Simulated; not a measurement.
# As2, PBE: a self-consistent calculation at fixed positions

Program: an electronic-structure code (development build), plane waves with its own PAW datasets. The system is an isolated atom, molecule or cluster in a periodic box.

## Input

Lengths are in Å, energies in eV and positions fractional. Keys for the starting density, mixing and convergence are left out.

```yaml
crystal:
  lattice:
    - [8.702151, 0.0, 0.0]
    - [0.0, 10.909306, 0.0]
    - [0.0, 0.0, 11.401914]
  atoms:
    - { symbol: As, position: [0.018928, 0.313901, 0.430553] }
    - { symbol: As, position: [0.046533, 0.439189, 0.258569] }
kpoints:
  mp_grid: { grid: [1, 1, 1], shift: [0.0, 0.0, 0.0] }
magnetization:
  spin_polarized: false
scf:
  occupations: { method: fermi_dirac }
  lower_state_search: "off"
hamiltonian:
  pseudopotentials: { kind: paw }
  xc: pbe
basis:
  ecutwfc: 420
```

## Result

- Free energy: -9709.8151 eV per cell, -4854.9075 eV per atom (its zero depends on the PAW datasets)
- Energy extrapolated to zero smearing: -9709.8149 eV per cell
- Valence electrons: 30
- k-points at the start of the run: 1
- Spin: not polarised

Electrons near each atom are the smooth valence density's integral over a sphere (radii in Å: As 1.40). The spheres may overlap, only waves up to 11 Å⁻¹ are summed, and the values aren't ionic charges.

| Atom | Electrons |
|---|---|
| As 1 | 13.65 |
| As 2 | 13.65 |

Long-wave Fourier components of the smooth valence density, as its integral over the cell times exp(-iG·r), in electrons:

| h k l | d, Å | Re | Im |
|---|---|---|---|
| 0 0 1 | 11.402 | -13.9 | -20.6 |
| 0 1 0 | 10.909 | -19.0 | -18.7 |
| 1 0 0 | 8.702 | 27.5 | -5.75 |
| 0 1 1 | 7.882 | -4.98 | 27.1 |
| 0 1 -1 | 7.882 | 16.4 | -3.34 |
| 1 0 1 | 6.918 | -17.6 | -17.1 |
| 1 0 -1 | 6.918 | -8.40 | 20.5 |
| 1 1 0 | 6.803 | -20.4 | -13.1 |
| 1 -1 0 | 6.803 | -14.4 | 21.6 |
| 1 1 1 | 5.842 | 0.64 | 26.3 |
| 1 1 -1 | 5.842 | 12.8 | -5.51 |
| 1 -1 1 | 5.842 | 17.5 | -0.08 |
| 1 -1 -1 | 5.842 | -9.69 | -23.8 |
| 0 0 2 | 5.701 | -4.66 | 11.6 |

This state isn't known to be the ground state.
